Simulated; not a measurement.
# As16La16, BLYP: a self-consistent calculation at fixed positions

Program: an electronic-structure code (development build), plane waves with its own PAW datasets. The cell is disordered. It was generated, and needn't be a real material.

## Input

Lengths are in Å, energies in eV and positions fractional. Keys for the starting density, mixing and convergence are left out.

```yaml
crystal:
  lattice:
    - [9.77987, -2.160481, 0.146832]
    - [-1.87252, 8.962395, 0.00397]
    - [1.06319, -2.293464, 8.257194]
  atoms:
    - { symbol: As, position: [0.901778, 0.994754, 0.493254] }
    - { symbol: As, position: [0.246117, 0.907655, 0.81617] }
    - { symbol: As, position: [0.785796, 0.015418, 0.966482] }
    - { symbol: As, position: [0.808534, 0.40679, 0.754348] }
    - { symbol: As, position: [0.640877, 0.483897, 0.31318] }
    - { symbol: As, position: [0.232511, 0.110334, 0.124593] }
    - { symbol: As, position: [0.699447, 0.148573, 0.195638] }
    - { symbol: As, position: [0.753637, 0.503885, 0.574219] }
    - { symbol: As, position: [0.954298, 0.773016, 0.38028] }
    - { symbol: As, position: [0.340237, 0.662966, 0.953304] }
    - { symbol: As, position: [0.513903, 0.455079, 0.108372] }
    - { symbol: As, position: [0.132441, 0.462931, 0.017718] }
    - { symbol: As, position: [0.255556, 0.391257, 0.155023] }
    - { symbol: As, position: [0.536761, 0.530924, 0.62385] }
    - { symbol: As, position: [0.121856, 0.075218, 0.909376] }
    - { symbol: As, position: [0.473146, 0.763625, 0.737258] }
    - { symbol: La, position: [0.621677, 0.685753, 0.925252] }
    - { symbol: La, position: [0.005418, 0.505939, 0.384156] }
    - { symbol: La, position: [0.524806, 0.224367, 0.460732] }
    - { symbol: La, position: [0.195674, 0.011055, 0.572968] }
    - { symbol: La, position: [0.484288, 0.062525, 0.996737] }
    - { symbol: La, position: [0.66681, 0.07436, 0.651906] }
    - { symbol: La, position: [0.166497, 0.574245, 0.70978] }
    - { symbol: La, position: [0.088294, 0.777226, 0.074213] }
    - { symbol: La, position: [0.989425, 0.211057, 0.77616] }
    - { symbol: La, position: [0.138995, 0.255914, 0.4185] }
    - { symbol: La, position: [0.837172, 0.416925, 0.06579] }
    - { symbol: La, position: [0.694605, 0.883366, 0.283295] }
    - { symbol: La, position: [0.362679, 0.847052, 0.264054] }
    - { symbol: La, position: [0.416327, 0.594721, 0.40981] }
    - { symbol: La, position: [0.349201, 0.345225, 0.832717] }
    - { symbol: La, position: [0.947881, 0.763742, 0.764196] }
kpoints:
  mp_grid: { grid: [2, 3, 3], shift: [0.5, 0.0, 0.0] }
magnetization:
  spin_polarized: false
scf:
  occupations: { method: fermi_dirac }
  lower_state_search: "off"
hamiltonian:
  pseudopotentials: { kind: paw }
  xc: blyp
basis:
  ecutwfc: 420
```

## Result

- Free energy: -178154.4953 eV per cell, -5567.3280 eV per atom (its zero depends on the PAW datasets)
- Energy extrapolated to zero smearing: -178154.0863 eV per cell
- Valence electrons: 416
- k-points at the start of the run: 9
- Spin: not polarised

Electrons near each atom are the smooth valence density's integral over a sphere (radii in Å: As 1.40, La 1.40). The spheres may overlap, only waves up to 11 Å⁻¹ are summed, and the values aren't ionic charges.

| Atom | Electrons |
|---|---|
| As 1 | 14.76 |
| As 2 | 14.80 |
| As 3 | 14.51 |
| As 4 | 14.56 |
| As 5 | 14.62 |
| As 6 | 14.72 |
| As 7 | 14.71 |
| As 8 | 14.87 |
| As 9 | 14.53 |
| As 10 | 14.97 |
| As 11 | 14.65 |
| As 12 | 14.88 |
| As 13 | 14.83 |
| As 14 | 14.90 |
| As 15 | 14.93 |
| As 16 | 14.71 |
| La 17 | 8.72 |
| La 18 | 8.55 |
| La 19 | 8.69 |
| La 20 | 8.69 |
| La 21 | 8.60 |
| La 22 | 8.55 |
| La 23 | 8.71 |
| La 24 | 8.67 |
| La 25 | 8.78 |
| La 26 | 8.68 |
| La 27 | 8.63 |
| La 28 | 8.56 |
| La 29 | 8.59 |
| La 30 | 8.75 |
| La 31 | 8.71 |
| La 32 | 8.67 |

Long-wave Fourier components of the smooth valence density, as its integral over the cell times exp(-iG·r), in electrons:

| h k l | d, Å | Re | Im |
|---|---|---|---|
| 1 0 0 | 9.099 | -6.59 | -8.47 |
| 0 0 1 | 8.248 | 29.8 | 10.8 |
| 0 1 0 | 8.123 | -22.3 | 0.28 |
| 1 -1 0 | 7.673 | 22.8 | 0.74 |
| 1 -1 1 | 6.661 | -20.9 | 18.2 |
| 0 1 -1 | 6.597 | 30.0 | -18.0 |
| 1 0 1 | 6.388 | -0.43 | -37.6 |
| 1 0 -1 | 5.867 | -9.79 | -53.2 |
| 0 1 1 | 5.218 | -9.39 | -5.90 |
| 1 1 0 | 5.165 | 39.1 | -15.8 |
| 1 -1 -1 | 4.949 | -9.07 | 39.8 |
| 2 -1 0 | 4.824 | 6.30 | -32.0 |
| 2 -1 1 | 4.650 | -18.7 | -17.4 |
| 1 1 -1 | 4.585 | -50.9 | -13.7 |

This state isn't known to be the ground state.
